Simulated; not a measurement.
# Pt2Ce2, PBE +U: a self-consistent calculation at fixed positions

Program: an electronic-structure code (development build), plane waves with its own PAW datasets. The cell matches entry 1539783 of the Crystallography Open Database, at 0.979 times its volume per atom.

## Input

Lengths are in Å, energies in eV and positions fractional. Keys for the starting density, mixing and convergence are left out.

```yaml
crystal:
  lattice:
    - [1.92835283, 5.38439404, 0.0]
    - [1.92835283, -5.38439404, 0.0]
    - [0.0, 0.0, -4.48426436]
  atoms:
    - { symbol: Pt, position: [0.414, 0.586, 0.75] }
    - { symbol: Pt, position: [0.586, 0.414, 0.25] }
    - { symbol: Ce, position: [0.1362, 0.8638, 0.75] }
    - { symbol: Ce, position: [0.8638, 0.1362, 0.25] }
kpoints:
  mp_grid: { grid: [5, 5, 4], shift: [0.0, 0.0, 0.5] }
magnetization:
  spin_polarized: true
scf:
  occupations: { method: fermi_dirac }
hamiltonian:
  pseudopotentials: { kind: paw }
  xc: pbe
  hubbard:
    projectors: all-electron-ortho-atomic
    sites: [{ species: Ce, l: f, u_eff: 2.93 }]
basis:
  ecutwfc: 420
```

## Result

- Free energy: -38200.3079 eV per cell, -9550.0770 eV per atom (its zero depends on the PAW datasets)
- Energy extrapolated to zero smearing: -38200.2672 eV per cell
- Valence electrons: 60
- k-points at the start of the run: 18
- Spin: collinear
- Total spin moment of the cell: about 2.2 μB

Electrons near each atom are the smooth valence density's integral over a sphere (radii in Å: Pt 1.40, Ce 1.40). The spheres may overlap, only waves up to 11 Å⁻¹ are summed, and the values aren't ionic charges. The spin moments are the program's own, from other spheres that don't overlap.

| Atom | Electrons | Spin moment, μB |
|---|---|---|
| Pt 1 | 17.08 | -0.01 |
| Pt 2 | 17.08 | -0.01 |
| Ce 3 | 9.42 | 0.99 |
| Ce 4 | 9.42 | 0.99 |

Long-wave Fourier components of the smooth valence density, as its integral over the cell times exp(-iG·r), in electrons:

| h k l | d, Å | Re | Im |
|---|---|---|---|
| 1 -1 0 | 5.384 | 12.0 | 0.00 |
| 0 1 0 | 3.631 | -13.8 | 0.00 |
| 1 0 0 | 3.631 | -13.8 | 0.00 |
| 1 -1 1 | 3.446 | -10.4 | 0.00 |
| 1 -1 -1 | 3.446 | 10.4 | 0.00 |
| 0 1 1 | 2.822 | -16.8 | 0.00 |
| 0 1 -1 | 2.822 | 16.8 | 0.00 |
| 1 0 1 | 2.822 | 16.8 | 0.00 |
| 1 0 -1 | 2.822 | -16.8 | 0.00 |
| 2 -2 0 | 2.692 | -18.2 | 0.00 |
| 1 -2 0 | 2.628 | -4.98 | 0.00 |
| 2 -1 0 | 2.628 | -4.98 | 0.00 |
| 2 -2 1 | 2.308 | -14.6 | 0.00 |
| 2 -2 -1 | 2.308 | 14.6 | 0.00 |

This state isn't known to be the ground state. An open f shell has many self-consistent states, and a run often ends in a higher one.
